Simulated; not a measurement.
# FeSc3C4, PBE +U: a self-consistent calculation at fixed positions

Program: an electronic-structure code (development build), plane waves with its own PAW datasets. The cell is strained, with displaced atoms. It was generated, and needn't be a real material.

## Input

Lengths are in Å, energies in eV and positions fractional. Keys for the starting density, mixing and convergence are left out.

```yaml
crystal:
  lattice:
    - [0.046625, 4.28451, -0.088422]
    - [3.531668, 0.035847, -0.00298]
    - [1.794495, 2.282222, -6.18531]
  atoms:
    - { symbol: Fe, position: [0.989196, 0.504824, 0.988382], spin: 4.0 }
    - { symbol: Sc, position: [0.48872, 0.014988, 0.009752] }
    - { symbol: Sc, position: [0.804605, 0.807077, 0.365778] }
    - { symbol: Sc, position: [0.19987, 0.209263, 0.61796] }
    - { symbol: C, position: [0.454963, 0.628604, 0.756716] }
    - { symbol: C, position: [0.796924, 0.632485, 0.747112] }
    - { symbol: C, position: [0.54724, 0.360921, 0.255851] }
    - { symbol: C, position: [0.186167, 0.374175, 0.253639] }
kpoints:
  mp_grid: { grid: [5, 5, 3], shift: [0.0, 0.0, 0.0] }
magnetization:
  spin_polarized: true
scf:
  occupations: { method: tetrahedron }
hamiltonian:
  pseudopotentials: { kind: paw }
  xc: pbe
  hubbard:
    sites: [{ species: Fe, l: d, u_eff: 5.81 }]
    projectors: all-electron-ortho-atomic
basis:
  ecutwfc: 420
```

## Result

- Free energy: -11890.4140 eV per cell, -1486.3018 eV per atom (its zero depends on the PAW datasets)
- Valence electrons: 65
- k-points at the start of the run: 38
- Spin: collinear
- Total spin moment of the cell: about 3.0 μB

Electrons near each atom are the smooth valence density's integral over a sphere (radii in Å: Fe 1.40, Sc 1.40, C 1.06). The spheres may overlap, only waves up to 11 Å⁻¹ are summed, and the values aren't ionic charges. The spin moments are the program's own, from other spheres that don't overlap.

| Atom | Electrons | Spin moment, μB |
|---|---|---|
| Fe 1 | 16.11 | 2.87 |
| Sc 2 | 9.90 | 0.01 |
| Sc 3 | 9.87 | 0.01 |
| Sc 4 | 9.81 | 0.00 |
| C 5 | 4.12 | -0.03 |
| C 6 | 4.10 | -0.02 |
| C 7 | 4.01 | -0.02 |
| C 8 | 3.96 | -0.01 |

Eigenvalues of the Hubbard occupation matrices (spin up; spin down):

- Fe 1 3d: 0.91 0.95 0.97 0.97 0.98; 0.06 0.12 0.17 0.42 0.86

Long-wave Fourier components of the smooth valence density, as its integral over the cell times exp(-iG·r), in electrons:

| h k l | d, Å | Re | Im |
|---|---|---|---|
| 0 0 1 | 6.136 | 10.6 | -0.24 |
| 1 0 1 | 4.094 | 8.23 | 1.65 |
| 1 0 0 | 3.992 | 6.67 | 0.40 |
| 0 1 1 | 3.394 | -6.40 | -1.52 |
| 0 1 0 | 3.392 | -8.10 | -0.57 |
| 0 0 2 | 3.068 | 7.97 | 1.32 |
| 1 0 2 | 3.019 | -4.32 | 1.23 |
| 1 0 -1 | 2.900 | -3.25 | 0.03 |
| 1 1 1 | 2.753 | -0.92 | -0.82 |
| 1 -1 0 | 2.696 | -1.13 | -1.50 |
| 0 1 2 | 2.674 | -9.97 | -3.25 |
| 0 1 -1 | 2.671 | -8.64 | 2.12 |
| 1 1 2 | 2.537 | -21.6 | -1.03 |
| 1 -1 1 | 2.491 | -22.9 | -2.42 |

This state isn't known to be the ground state.
